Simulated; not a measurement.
# Sn2Sc2Pd4, PBE: a self-consistent calculation at fixed positions

Program: an electronic-structure code (development build), plane waves with its own PAW datasets. The cell is strained, with displaced atoms. It was generated, and needn't be a real material.

## Input

Lengths are in Å, energies in eV and positions fractional. Keys for the starting density, mixing and convergence are left out.

```yaml
crystal:
  lattice:
    - [-3.132098, 6.332892, 3.215413]
    - [3.226501, 0.03069, 3.248436]
    - [3.242993, 3.214795, 0.014197]
  atoms:
    - { symbol: Sn, position: [0.24182, 0.735409, 0.524591] }
    - { symbol: Sn, position: [0.754867, 0.1638, 0.554713] }
    - { symbol: Sc, position: [0.996675, 0.042079, 0.974303] }
    - { symbol: Sc, position: [0.479672, 0.45617, 0.050842] }
    - { symbol: Pd, position: [0.135499, 0.353531, 0.273839] }
    - { symbol: Pd, position: [0.603355, 0.811307, 0.22663] }
    - { symbol: Pd, position: [0.346843, 0.099909, 0.801911] }
    - { symbol: Pd, position: [0.899834, 0.625852, 0.763035] }
kpoints:
  mp_grid: { grid: [3, 5, 5], shift: [0.0, 0.0, 0.0] }
magnetization:
  spin_polarized: false
scf:
  occupations: { method: fermi_dirac }
  lower_state_search: "off"
hamiltonian:
  pseudopotentials: { kind: paw }
  xc: pbe
basis:
  ecutwfc: 420
```

## Result

- Free energy: -44216.5079 eV per cell, -5527.0635 eV per atom (its zero depends on the PAW datasets)
- Energy extrapolated to zero smearing: -44216.4430 eV per cell
- Valence electrons: 122
- k-points at the start of the run: 38
- Spin: not polarised

Electrons near each atom are the smooth valence density's integral over a sphere (radii in Å: Sn 1.40, Sc 1.40, Pd 1.40). The spheres may overlap, only waves up to 11 Å⁻¹ are summed, and the values aren't ionic charges.

| Atom | Electrons |
|---|---|
| Sn 1 | 12.63 |
| Sn 2 | 12.49 |
| Sc 3 | 9.87 |
| Sc 4 | 9.81 |
| Pd 5 | 17.56 |
| Pd 6 | 17.53 |
| Pd 7 | 17.52 |
| Pd 8 | 17.58 |

Long-wave Fourier components of the smooth valence density, as the integral over the cell of the density times exp(-iG·r), in electrons:

| h k l | d, Å | Re | Im |
|---|---|---|---|
| 1 0 0 | 7.336 | 2.76 | -7.35 |
| 0 1 1 | 3.903 | 1.92 | 5.14 |
| 0 1 0 | 3.895 | 2.53 | 0.78 |
| 1 0 1 | 3.865 | -6.51 | 8.83 |
| 1 1 1 | 3.741 | -14.8 | -4.18 |
| 0 0 1 | 3.719 | 1.29 | 3.12 |
| 1 -1 0 | 3.693 | 1.29 | 5.99 |
| 2 0 0 | 3.668 | -3.15 | 0.93 |
| 1 1 0 | 3.233 | -17.9 | -2.74 |
| 1 -1 -1 | 3.211 | -17.1 | 3.27 |
| 2 0 1 | 3.183 | -16.8 | -0.12 |
| 2 1 1 | 2.956 | 5.42 | -10.5 |
| 1 0 -1 | 2.951 | -2.98 | -8.21 |
| 2 -1 0 | 2.912 | -8.22 | -1.78 |

This state isn't known to be the ground state.
